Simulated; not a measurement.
# SmO, r2SCANh: a self-consistent calculation at fixed positions

Program: an electronic-structure code (development build), plane waves with its own PAW datasets. The cell is a known structure type with other elements put in, at an estimated volume. It was generated, and needn't be a real material.

## Input

Lengths are in Å, energies in eV and positions fractional. Keys for the starting density, mixing and convergence are left out.

```yaml
crystal:
  lattice:
    - [0.0, 2.571987, 2.571987]
    - [2.571987, 0.0, 2.571987]
    - [2.571987, 2.571987, 0.0]
  atoms:
    - { symbol: Sm, position: [0.0, 0.0, 0.0], spin: 5.0 }
    - { symbol: O, position: [0.5, 0.5, 0.5], spin: 0.0 }
kpoints:
  mp_grid: { grid: [4, 4, 4], shift: [0, 0, 0] }
magnetization:
  spin_polarized: true
scf:
  occupations: { method: fermi_dirac }
hamiltonian:
  pseudopotentials: { kind: paw }
  xc: r2scanh
basis:
  ecutwfc: 500
```

## Result

The hybrid ran on the mesh above. Its free energy and density were then corrected to a 6×6×6 mesh, by adding the change that an r2SCAN run showed between the two meshes.

- Free energy: -8829.0754 eV per cell, -4414.5377 eV per atom (its zero depends on the PAW datasets)
- Valence electrons: 22
- Spin: collinear
- Total spin moment of the cell: about 5.9 μB

Electrons near each atom are the smooth valence density's integral over a sphere (radii in Å: Sm 1.40, O 0.95). The spheres may overlap, only waves up to 11 Å⁻¹ are summed, and the values aren't ionic charges. The spin moments are the program's own, from other spheres that don't overlap.

| Atom | Electrons | Spin moment, μB |
|---|---|---|
| Sm 1 | 13.82 | 5.64 |
| O 2 | 5.66 | -0.07 |

Long-wave Fourier components of the smooth valence density, as its integral over the cell times exp(-iG·r), in electrons:

| h k l | d, Å | Re | Im |
|---|---|---|---|
| 0 0 1 | 2.970 | 4.19 | 0.00 |
| 0 1 0 | 2.970 | 4.20 | 0.00 |
| 1 0 0 | 2.970 | 4.20 | 0.00 |
| 1 1 1 | 2.970 | 4.20 | 0.00 |
| 0 1 1 | 2.572 | 11.6 | 0.00 |
| 1 0 1 | 2.572 | 11.6 | 0.00 |
| 1 1 0 | 2.572 | 11.6 | 0.00 |
| 0 1 -1 | 1.819 | 6.92 | 0.00 |
| 1 0 -1 | 1.819 | 6.92 | 0.00 |
| 1 1 2 | 1.819 | 6.92 | 0.00 |
| 1 2 1 | 1.819 | 6.90 | 0.00 |
| 1 -1 0 | 1.819 | 6.90 | 0.00 |
| 2 1 1 | 1.819 | 6.90 | 0.00 |
| 0 1 2 | 1.551 | 1.07 | 0.00 |

This state isn't known to be the ground state. A hybrid can settle in a wrong state on a partly filled d or f shell, so these values are doubtful.
